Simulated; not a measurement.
# Ba2Si2Zn2, PBEsol: a self-consistent calculation at fixed positions

Program: an electronic-structure code (development build), plane waves with its own PAW datasets. The cell matches entry 1527803 of the Crystallography Open Database, at 0.978 times its volume per atom.

## Input

Lengths are in Å, energies in eV and positions fractional. Keys for the starting density, mixing and convergence are left out.

```yaml
crystal:
  lattice:
    - [2.176992, 3.770657, 0.0]
    - [-2.176992, 3.770657, 0.0]
    - [0.0, 0.0, 9.610127]
  atoms:
    - { symbol: Ba, position: [0.0, 0.0, 0.0] }
    - { symbol: Ba, position: [0.0, 0.0, 0.5] }
    - { symbol: Si, position: [0.3333, 0.3334, 0.25] }
    - { symbol: Si, position: [0.6666, 0.6667, 0.75] }
    - { symbol: Zn, position: [0.3333, 0.3334, 0.75] }
    - { symbol: Zn, position: [0.6666, 0.6667, 0.25] }
kpoints:
  mp_grid: { grid: [5, 5, 2], shift: [0.0, 0.0, 0.0] }
magnetization:
  spin_polarized: false
scf:
  occupations: { method: gaussian, width: 0.0736 }
  lower_state_search: "off"
hamiltonian:
  pseudopotentials: { kind: paw }
  xc: pbesol
basis:
  ecutwfc: 420
```

## Result

- Free energy: -19532.3382 eV per cell, -3255.3897 eV per atom (its zero depends on the PAW datasets)
- Energy extrapolated to zero smearing: -19532.3345 eV per cell
- Valence electrons: 52
- k-points at the start of the run: 18
- Spin: not polarised

Electrons near each atom are the smooth valence density's integral over a sphere (radii in Å: Ba 1.40, Si 1.40, Zn 1.40). The spheres may overlap, only waves up to 11 Å⁻¹ are summed, and the values aren't ionic charges.

| Atom | Electrons |
|---|---|
| Ba 1 | 7.39 |
| Ba 2 | 7.39 |
| Si 3 | 3.26 |
| Si 4 | 3.26 |
| Zn 5 | 11.36 |
| Zn 6 | 11.36 |

Long-wave Fourier components of the smooth valence density, as its integral over the cell times exp(-iG·r), in electrons:

| h k l | d, Å | Re | Im |
|---|---|---|---|
| 0 0 2 | 4.805 | -13.2 | 0.00 |
| 0 1 0 | 3.771 | -1.57 | 0.00 |
| 1 0 0 | 3.771 | -1.57 | 0.00 |
| 1 1 0 | 3.771 | -1.56 | 0.00 |
| 0 1 1 | 3.510 | 13.0 | 0.00 |
| 0 1 -1 | 3.510 | -13.0 | 0.00 |
| 1 0 1 | 3.510 | 13.0 | 0.00 |
| 1 0 -1 | 3.510 | -13.0 | 0.00 |
| 1 1 1 | 3.510 | -13.0 | 0.00 |
| 1 1 -1 | 3.510 | 13.0 | 0.00 |
| 0 1 2 | 2.966 | 16.1 | 0.00 |
| 0 1 -2 | 2.966 | 16.1 | 0.00 |
| 1 0 2 | 2.966 | 16.1 | 0.00 |
| 1 0 -2 | 2.966 | 16.1 | 0.00 |

This state isn't known to be the ground state.
